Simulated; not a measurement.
# F6SbSnSe, r2SCAN: a self-consistent calculation at fixed positions

Program: an electronic-structure code (development build), plane waves with its own PAW datasets. The cell is a crystal's, with a point defect. It was generated, and needn't be a real material.

## Input

Lengths are in Å, energies in eV and positions fractional. Keys for the starting density, mixing and convergence are left out.

```yaml
crystal:
  lattice:
    - [5.8209, -0.008421, 0.004036]
    - [-2.836302, 5.153258, 0.000374]
    - [0.085224, -3.068414, 5.512906]
  atoms:
    - { symbol: F, position: [0.244352, 0.845187, 0.724075] }
    - { symbol: F, position: [0.753442, 0.156538, 0.259784] }
    - { symbol: F, position: [0.573968, 0.435437, 0.718986] }
    - { symbol: F, position: [0.426489, 0.560284, 0.28336] }
    - { symbol: F, position: [0.854669, 0.117395, 0.733525] }
    - { symbol: F, position: [0.136036, 0.87309, 0.26295] }
    - { symbol: Sb, position: [0.012314, 0.027099, 0.015883] }
    - { symbol: Sn, position: [0.495852, 0.000527, 0.50455] }
    - { symbol: Se, position: [0.277101, 0.520372, 0.939905] }
kpoints:
  mp_grid: { grid: [4, 4, 3], shift: [0.5, 0.5, 0.0] }
magnetization:
  spin_polarized: false
scf:
  occupations: { method: gaussian, width: 0.0399 }
  lower_state_search: "off"
hamiltonian:
  pseudopotentials: { kind: paw }
  xc: r2scan
basis:
  ecutwfc: 500
```

## Result

- Free energy: -22870.9625 eV per cell, -2541.2181 eV per atom (its zero depends on the PAW datasets)
- Energy extrapolated to zero smearing: -22870.9578 eV per cell
- Valence electrons: 87
- k-points at the start of the run: 24
- Spin: not polarised

Electrons near each atom are the smooth valence density's integral over a sphere (radii in Å: F 0.96, Sb 1.40, Sn 1.40, Se 1.40). The spheres may overlap, only waves up to 11 Å⁻¹ are summed, and the values aren't ionic charges.

| Atom | Electrons |
|---|---|
| F 1 | 6.68 |
| F 2 | 6.67 |
| F 3 | 6.67 |
| F 4 | 6.68 |
| F 5 | 6.70 |
| F 6 | 6.69 |
| Sb 7 | 12.59 |
| Sn 8 | 12.03 |
| Se 9 | 14.70 |

Long-wave Fourier components of the smooth valence density, as its integral over the cell times exp(-iG·r), in electrons:

| h k l | d, Å | Re | Im |
|---|---|---|---|
| 0 0 1 | 5.514 | 8.46 | 4.14 |
| 1 0 0 | 4.939 | -4.44 | -14.2 |
| 1 -1 0 | 4.836 | -1.72 | 13.8 |
| 0 1 -1 | 4.817 | -13.3 | 4.59 |
| 0 1 0 | 4.500 | 12.7 | -0.13 |
| 1 -1 1 | 4.281 | 20.3 | 12.4 |
| 1 0 -1 | 4.233 | 18.2 | -9.43 |
| 1 0 1 | 3.298 | 19.1 | -12.7 |
| 1 -1 -1 | 3.215 | 17.9 | 12.6 |
| 0 1 -2 | 3.122 | 6.68 | 10.3 |
| 1 1 -1 | 2.966 | 13.6 | 7.79 |
| 1 -2 1 | 2.937 | 2.66 | -7.69 |
| 2 -1 0 | 2.909 | 8.75 | -2.05 |
| 0 1 1 | 2.870 | -6.49 | -4.76 |

This state isn't known to be the ground state.
